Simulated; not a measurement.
# TiGd, a composed functional: a self-consistent calculation at fixed positions

Program: an electronic-structure code (development build), plane waves with its own PAW datasets. The cell is a known structure type with other elements put in, at an estimated volume. It was generated, and needn't be a real material.

## Input

Lengths are in Å, energies in eV and positions fractional. Keys for the starting density, mixing and convergence are left out.

```yaml
crystal:
  lattice:
    - [3.7952651, 0.0, 0.0]
    - [0.0, 3.7952651, 0.0]
    - [0.0, 0.0, 6.57845978]
  atoms:
    - { symbol: Ti, position: [0.0, 0.0, 0.0], spin: 1.0 }
    - { symbol: Gd, position: [0.5, 0.5, 0.5], spin: -7.0 }
kpoints:
  mp_grid: { grid: [3, 3, 2], shift: [0, 0, 0] }
magnetization:
  spin_polarized: true
scf:
  occupations: { method: gaussian, width: 0.2282 }
hamiltonian:
  pseudopotentials: { kind: paw }
  xc:
    exchange: pbe
    correlation: pbe
    exx: { coeff: 0.291, omega: 0.124 }
basis:
  ecutwfc: 420
```

## Result

The hybrid ran on the mesh above. Its free energy and density were then corrected to a 5×5×3 mesh, by adding the change that a PBE run showed between the two meshes.

- Free energy: -11831.8685 eV per cell, -5915.9343 eV per atom (its zero depends on the PAW datasets)
- Valence electrons: 30
- k-points at the start of the run: 6
- Spin: collinear
- Total spin moment of the cell: about -6.2 μB

Electrons near each atom are the smooth valence density's integral over a sphere (radii in Å: Ti 1.40, Gd 1.40). The spheres may overlap, only waves up to 11 Å⁻¹ are summed, and the values aren't ionic charges. The spin moments are the program's own, from other spheres that don't overlap.

| Atom | Electrons | Spin moment, μB |
|---|---|---|
| Ti 1 | 10.23 | 1.94 |
| Gd 2 | 15.44 | -7.71 |

Long-wave Fourier components of the smooth valence density, as its integral over the cell times exp(-iG·r), in electrons:

| h k l | d, Å | Re | Im |
|---|---|---|---|
| 0 0 1 | 6.579 | -5.05 | 0.00 |
| 0 1 0 | 3.795 | -3.71 | 0.00 |
| 1 0 0 | 3.795 | -3.71 | 0.00 |
| 0 0 2 | 3.289 | 18.6 | 0.00 |
| 0 1 1 | 3.287 | 18.7 | 0.00 |
| 0 1 -1 | 3.287 | 18.7 | 0.00 |
| 1 0 1 | 3.287 | 18.7 | 0.00 |
| 1 0 -1 | 3.287 | 18.7 | 0.00 |
| 1 1 0 | 2.684 | 15.9 | 0.00 |
| 1 -1 0 | 2.684 | 15.9 | 0.00 |
| 0 1 2 | 2.486 | -2.57 | 0.00 |
| 0 1 -2 | 2.486 | -2.57 | 0.00 |
| 1 0 2 | 2.486 | -2.57 | 0.00 |
| 1 0 -2 | 2.486 | -2.57 | 0.00 |

This state isn't known to be the ground state.
